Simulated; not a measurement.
# Mn2O2, a composed functional: a self-consistent calculation at fixed positions

Program: an electronic-structure code (development build), plane waves with its own PAW datasets. The cell is a known structure type with other elements put in, at an estimated volume. It was generated, and needn't be a real material.

## Input

Lengths are in Å, energies in eV and positions fractional. Keys for the starting density, mixing and convergence are left out.

```yaml
crystal:
  lattice:
    - [1.565624, 2.711738, 0.0]
    - [-1.565624, 2.711738, 0.0]
    - [0.0, 0.0, 5.056673]
  atoms:
    - { symbol: Mn, position: [0.3333, 0.3334, 0.0], spin: 4.5 }
    - { symbol: Mn, position: [0.6666, 0.6667, 0.5], spin: 4.5 }
    - { symbol: O, position: [0.3333, 0.3334, 0.375] }
    - { symbol: O, position: [0.6666, 0.6667, 0.875] }
kpoints:
  mp_grid: { grid: [7, 7, 4], shift: [0, 0, 0] }
magnetization:
  spin_polarized: true
scf:
  occupations: { method: cold, width: 0.1725 }
hamiltonian:
  pseudopotentials: { kind: paw }
  xc: { exchange: pbe, correlation: pbe, exx: { coeff: 0.327 } }
basis:
  ecutwfc: 420
```

## Result

- Free energy: -8932.7755 eV per cell, -2233.1939 eV per atom (its zero depends on the PAW datasets)
- Energy extrapolated to zero smearing: -8932.7755 eV per cell
- Valence electrons: 42
- k-points at the start of the run: 48
- Spin: collinear
- Total spin moment of the cell: about 0.0 μB

Electrons near each atom are the smooth valence density's integral over a sphere (radii in Å: Mn 1.40, O 0.95). The spheres may overlap, only waves up to 11 Å⁻¹ are summed, and the values aren't ionic charges. The spin moments are the program's own, from other spheres that don't overlap.

| Atom | Electrons | Spin moment, μB |
|---|---|---|
| Mn 1 | 15.24 | 3.81 |
| Mn 2 | 15.24 | -3.81 |
| O 3 | 5.94 | -0.11 |
| O 4 | 5.94 | 0.11 |

Long-wave Fourier components of the smooth valence density, as its integral over the cell times exp(-iG·r), in electrons:

| h k l | d, Å | Re | Im |
|---|---|---|---|
| 0 1 0 | 2.712 | -14.1 | 0.00 |
| 1 0 0 | 2.712 | -14.1 | 0.00 |
| 1 1 0 | 2.712 | -14.0 | 0.00 |
| 0 0 2 | 2.528 | 18.6 | 8.06 |
| 0 1 1 | 2.390 | -4.69 | -10.8 |
| 0 1 -1 | 2.390 | 4.68 | -10.8 |
| 1 0 1 | 2.390 | -4.68 | -10.8 |
| 1 0 -1 | 2.390 | 4.69 | -10.8 |
| 1 1 1 | 2.390 | 4.69 | 10.8 |
| 1 1 -1 | 2.390 | -4.69 | 10.8 |
| 0 1 2 | 1.849 | -7.04 | -2.70 |
| 0 1 -2 | 1.849 | -7.04 | 2.71 |
| 1 0 2 | 1.849 | -7.04 | -2.71 |
| 1 0 -2 | 1.849 | -7.04 | 2.70 |

This state isn't known to be the ground state.
